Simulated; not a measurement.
# Cu2S2O6, PBE: a self-consistent calculation at fixed positions

Program: an electronic-structure code (development build), plane waves with its own PAW datasets. The cell is a known structure type with other elements put in, at an estimated volume. It was generated, and needn't be a real material.

## Input

Lengths are in Å, energies in eV and positions fractional. Keys for the starting density, mixing and convergence are left out.

```yaml
crystal:
  lattice:
    - [5.25580175, 0.0, 0.0]
    - [-2.62790138, 4.55166083, 0.0]
    - [0.0, -3.03443688, 5.65469994]
  atoms:
    - { symbol: Cu, position: [0.0, 0.0, 0.0], spin: 1.0 }
    - { symbol: Cu, position: [0.5, 0.0, 0.5], spin: -1.0 }
    - { symbol: S, position: [0.25, 0.5, 0.75] }
    - { symbol: S, position: [0.75, 0.5, 0.25] }
    - { symbol: O, position: [0.5181, 0.5, 0.75] }
    - { symbol: O, position: [0.25, 0.7681, 0.75] }
    - { symbol: O, position: [0.9819, 0.2319, 0.75] }
    - { symbol: O, position: [0.4819, 0.5, 0.25] }
    - { symbol: O, position: [0.75, 0.2319, 0.25] }
    - { symbol: O, position: [0.0181, 0.7681, 0.25] }
kpoints:
  mp_grid: { grid: [4, 5, 3], shift: [0.0, 0.5, 0.0] }
magnetization:
  spin_polarized: true
scf:
  occupations: { method: cold, width: 0.1791 }
hamiltonian:
  pseudopotentials: { kind: paw }
  xc: pbe
basis:
  ecutwfc: 420
```

## Result

- Free energy: -18446.5213 eV per cell, -1844.6521 eV per atom (its zero depends on the PAW datasets)
- Energy extrapolated to zero smearing: -18446.5198 eV per cell
- Valence electrons: 86
- k-points at the start of the run: 31
- Spin: collinear, with every site's spin moment under 0.01 μB

Electrons near each atom are the smooth valence density's integral over a sphere (radii in Å: Cu 1.40, S 1.32, O 0.95). The spheres may overlap, only waves up to 11 Å⁻¹ are summed, and the values aren't ionic charges.

| Atom | Electrons |
|---|---|
| Cu 1 | 18.05 |
| Cu 2 | 18.05 |
| S 3 | 9.90 |
| S 4 | 9.90 |
| O 5 | 5.94 |
| O 6 | 5.94 |
| O 7 | 5.94 |
| O 8 | 5.94 |
| O 9 | 5.94 |
| O 10 | 5.94 |

Long-wave Fourier components of the smooth valence density, as its integral over the cell times exp(-iG·r), in electrons:

| h k l | d, Å | Re | Im |
|---|---|---|---|
| 0 1 0 | 4.011 | 17.6 | 0.00 |
| 1 0 -1 | 4.011 | 17.6 | 0.00 |
| 1 -1 1 | 4.011 | 17.6 | 0.00 |
| 1 -1 -1 | 3.103 | 41.5 | 0.00 |
| 0 1 -2 | 3.103 | 41.5 | 0.00 |
| 1 0 1 | 3.103 | 41.5 | 0.00 |
| 0 0 2 | 2.827 | -1.20 | 0.00 |
| 1 -2 1 | 2.628 | 21.4 | 0.00 |
| 1 1 -1 | 2.628 | 21.4 | 0.00 |
| 2 -1 0 | 2.628 | 21.4 | 0.00 |
| 1 1 0 | 2.383 | 16.3 | 0.00 |
| 1 1 -2 | 2.383 | -16.3 | 0.00 |
| 1 -2 0 | 2.383 | -16.3 | 0.00 |
| 1 -2 2 | 2.383 | 16.3 | 0.00 |

This state isn't known to be the ground state.
